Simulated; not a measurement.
# Ti2Ga2Co4, PBE with spin-orbit coupling: a self-consistent calculation at fixed positions

Program: an electronic-structure code (development build), plane waves with its own PAW datasets. The cell is strained, with displaced atoms. It was generated, and needn't be a real material.

## Input

Lengths are in Å, energies in eV and positions fractional. Keys for the starting density, mixing and convergence are left out.

```yaml
crystal:
  lattice:
    - [-2.81168, -0.048015, 2.953938]
    - [2.792793, -0.058237, 2.93505]
    - [-0.010222, 5.496082, -0.106252]
  atoms:
    - { symbol: Ti, position: [0.047655, 0.034732, 0.477143] }
    - { symbol: Ti, position: [0.488398, 0.518405, 0.013177] }
    - { symbol: Ga, position: [0.020759, 0.994976, 0.988779] }
    - { symbol: Ga, position: [0.531212, 0.480875, 0.487944] }
    - { symbol: Co, position: [0.007458, 0.51908, 0.249982] }
    - { symbol: Co, position: [0.50055, 0.019939, 0.740093] }
    - { symbol: Co, position: [0.981786, 0.509604, 0.739207] }
    - { symbol: Co, position: [0.481294, 0.00838, 0.253602] }
kpoints:
  mp_grid: { grid: [5, 5, 4], shift: [0.5, 0.0, 0.0] }
magnetization:
  noncollinear: true
  spin_orbit: true
scf:
  occupations: { method: fermi_dirac }
hamiltonian:
  pseudopotentials: { kind: paw_fr }
  xc: pbe
basis:
  ecutwfc: 420
```

## Result

- Free energy: -33073.9058 eV per cell, -4134.2382 eV per atom (its zero depends on the PAW datasets)
- Energy extrapolated to zero smearing: -33073.8151 eV per cell
- Valence electrons: 118
- k-points at the start of the run: 51
- Spin: spinor wavefunctions, with every site's spin moment under 0.01 μB

Electrons near each atom are the smooth valence density's integral over a sphere (radii in Å: Ti 1.40, Ga 1.40, Co 1.39). The spheres may overlap, only waves up to 11 Å⁻¹ are summed, and the values aren't ionic charges.

| Atom | Electrons |
|---|---|
| Ti 1 | 11.69 |
| Ti 2 | 11.51 |
| Ga 3 | 12.75 |
| Ga 4 | 12.90 |
| Co 5 | 17.32 |
| Co 6 | 17.16 |
| Co 7 | 17.14 |
| Co 8 | 17.41 |

Long-wave Fourier components of the smooth valence density, as the integral over the cell of the density times exp(-iG·r), in electrons:

| h k l | d, Å | Re | Im |
|---|---|---|---|
| 0 0 1 | 5.493 | -2.29 | -2.41 |
| 1 0 0 | 4.072 | -0.26 | -3.31 |
| 0 1 0 | 4.045 | -0.08 | -1.81 |
| 1 0 -1 | 3.308 | 7.70 | -2.23 |
| 0 1 -1 | 3.303 | 1.91 | 3.35 |
| 1 0 1 | 3.236 | -0.06 | -0.65 |
| 0 1 1 | 3.214 | 4.89 | 4.85 |
| 1 1 0 | 2.943 | -18.3 | -3.31 |
| 1 -1 0 | 2.802 | -17.6 | -10.0 |
| 0 0 2 | 2.747 | -17.7 | 0.75 |
| 1 1 -1 | 2.635 | 2.83 | 4.14 |
| 1 1 1 | 2.555 | 2.44 | 1.26 |
| 1 -1 1 | 2.500 | 2.47 | 1.87 |
| 1 -1 -1 | 2.492 | 1.43 | 4.43 |

This state isn't known to be the ground state.
